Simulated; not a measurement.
# S8Rh4, a composed functional: a self-consistent calculation at fixed positions

Program: an electronic-structure code (development build), plane waves with its own PAW datasets. The cell is strained, with displaced atoms. It was generated, and needn't be a real material.

## Input

Lengths are in Å, energies in eV and positions fractional. Keys for the starting density, mixing and convergence are left out.

```yaml
crystal:
  lattice:
    - [5.57789, 0.006871, 0.004733]
    - [0.006871, 5.575304, -0.004522]
    - [0.004733, -0.004522, 5.585129]
  atoms:
    - { symbol: S, position: [0.368353, 0.411983, 0.377117] }
    - { symbol: S, position: [0.069399, 0.622136, 0.839652] }
    - { symbol: S, position: [0.867782, 0.114401, 0.608676] }
    - { symbol: S, position: [0.603753, 0.873553, 0.125816] }
    - { symbol: S, position: [0.629747, 0.609754, 0.653929] }
    - { symbol: S, position: [0.886784, 0.361511, 0.10327] }
    - { symbol: S, position: [0.102634, 0.910178, 0.412805] }
    - { symbol: S, position: [0.407422, 0.106301, 0.855891] }
    - { symbol: Rh, position: [0.995584, 0.019648, 0.986024] }
    - { symbol: Rh, position: [0.48832, 0.020305, 0.454395] }
    - { symbol: Rh, position: [0.509534, 0.482045, 0.025663] }
    - { symbol: Rh, position: [0.98283, 0.493801, 0.464519] }
kpoints:
  mp_grid: { grid: [3, 3, 3], shift: [0.5, 0.5, 0.5] }
magnetization:
  spin_polarized: false
scf:
  occupations: { method: fermi_dirac, width: 0.0882 }
hamiltonian:
  pseudopotentials: { kind: paw }
  xc:
    exchange: { pbe: { weight: 1.0, kappa: 0.625, mu: 0.1196 } }
    correlation: pbe
total_charge: -1
basis:
  ecutwfc: 420
```

## Result

- Free energy: -32339.1207 eV per cell, -2694.9267 eV per atom (its zero depends on the PAW datasets)
- Energy extrapolated to zero smearing: -32339.0278 eV per cell
- Valence electrons: 117
- k-points at the start of the run: 14
- Spin: not polarised

Electrons near each atom are the smooth valence density's integral over a sphere (radii in Å: S 1.32, Rh 1.40). The spheres may overlap, only waves up to 11 Å⁻¹ are summed, and the values aren't ionic charges.

| Atom | Electrons |
|---|---|
| S 1 | 5.81 |
| S 2 | 5.53 |
| S 3 | 5.82 |
| S 4 | 5.79 |
| S 5 | 5.54 |
| S 6 | 5.98 |
| S 7 | 5.74 |
| S 8 | 5.56 |
| Rh 9 | 16.82 |
| Rh 10 | 16.97 |
| Rh 11 | 16.91 |
| Rh 12 | 16.97 |

Long-wave Fourier components of the smooth valence density, as its integral over the cell times exp(-iG·r), in electrons:

| h k l | d, Å | Re | Im |
|---|---|---|---|
| 0 0 1 | 5.585 | -0.49 | -5.89 |
| 1 0 0 | 5.578 | 0.59 | 3.72 |
| 0 1 0 | 5.575 | 0.29 | -5.83 |
| 1 0 1 | 3.950 | -1.99 | 6.74 |
| 0 1 -1 | 3.949 | 1.42 | -3.14 |
| 1 1 0 | 3.948 | -0.28 | -2.11 |
| 1 0 -1 | 3.943 | -0.26 | -2.22 |
| 0 1 1 | 3.943 | -1.84 | 0.85 |
| 1 -1 0 | 3.938 | -0.15 | -3.41 |
| 1 1 1 | 3.224 | 34.3 | 2.95 |
| 1 1 -1 | 3.224 | 35.2 | -4.67 |
| 1 -1 1 | 3.222 | 36.3 | 6.32 |
| 1 -1 -1 | 3.215 | 33.2 | -1.10 |
| 0 0 2 | 2.793 | 36.6 | 8.12 |

This state isn't known to be the ground state.
